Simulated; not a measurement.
# Cs2NiF6, PBE +U: a self-consistent calculation at fixed positions

Program: an electronic-structure code (development build), plane waves with its own PAW datasets. The cell is a known structure type with other elements put in, at an estimated volume. It was generated, and needn't be a real material.

## Input

Lengths are in Å, energies in eV and positions fractional. Keys for the starting density, mixing and convergence are left out.

```yaml
crystal:
  lattice:
    - [3.00058452, 5.19716145, 0.0]
    - [-3.00058452, 5.19716145, 0.0]
    - [0.0, 0.0, 4.87959853]
  atoms:
    - { symbol: Cs, position: [0.33333, 0.33334, 0.69254] }
    - { symbol: Cs, position: [0.66667, 0.66666, 0.30746] }
    - { symbol: Ni, position: [0.0, 0.0, 0.0] }
    - { symbol: F, position: [0.15549, 0.1555, 0.22237] }
    - { symbol: F, position: [0.68901, 0.15549, 0.22237] }
    - { symbol: F, position: [0.1555, 0.68901, 0.22237] }
    - { symbol: F, position: [0.31099, 0.8445, 0.77763] }
    - { symbol: F, position: [0.8445, 0.84451, 0.77763] }
    - { symbol: F, position: [0.84451, 0.31099, 0.77763] }
kpoints:
  mp_grid: { grid: [4, 4, 4], shift: [0.0, 0.0, 0.0] }
magnetization:
  spin_polarized: true
scf:
  occupations: { method: tetrahedron }
hamiltonian:
  pseudopotentials: { kind: paw }
  xc: pbe
  hubbard:
    projectors: all-electron-ortho-atomic
    sites:
      - { species: Ni, l: d, u_eff: 1.26 }
      - { species: F, l: p, u_eff: 0.0 }
    v: [{ species: [Ni, F], l: [d, p], v: 0.95, r_cut: 2.336 }]
basis:
  ecutwfc: 420
```

## Result

- Free energy: -22033.8991 eV per cell, -2448.2110 eV per atom (its zero depends on the PAW datasets)
- Valence electrons: 78
- k-points at the start of the run: 13
- Spin: collinear, with every site's spin moment under 0.01 μB

Electrons near each atom are the smooth valence density's integral over a sphere (radii in Å: Cs 1.40, Ni 1.38, F 0.96). The spheres may overlap, only waves up to 11 Å⁻¹ are summed, and the values aren't ionic charges.

| Atom | Electrons |
|---|---|
| Cs 1 | 6.73 |
| Cs 2 | 6.73 |
| Ni 3 | 17.92 |
| F 4 | 6.61 |
| F 5 | 6.61 |
| F 6 | 6.61 |
| F 7 | 6.61 |
| F 8 | 6.61 |
| F 9 | 6.61 |

Long-wave Fourier components of the smooth valence density, as the integral over the cell of the density times exp(-iG·r), in electrons:

| h k l | d, Å | Re | Im |
|---|---|---|---|
| 0 1 0 | 5.197 | 19.5 | 0.00 |
| 1 0 0 | 5.197 | 19.5 | 0.00 |
| 1 1 0 | 5.197 | 19.5 | 0.00 |
| 0 0 1 | 4.880 | 18.2 | 0.00 |
| 0 1 1 | 3.557 | 15.2 | 0.00 |
| 0 1 -1 | 3.557 | 19.0 | 0.00 |
| 1 0 1 | 3.557 | 15.2 | 0.00 |
| 1 0 -1 | 3.557 | 19.0 | 0.00 |
| 1 1 1 | 3.557 | 19.0 | 0.00 |
| 1 1 -1 | 3.557 | 15.2 | 0.00 |
| 1 2 0 | 3.001 | 8.76 | 0.00 |
| 2 1 0 | 3.001 | 8.76 | 0.00 |
| 1 -1 0 | 3.001 | 8.76 | 0.00 |
| 0 2 0 | 2.599 | -4.43 | 0.00 |

This state isn't known to be the ground state.
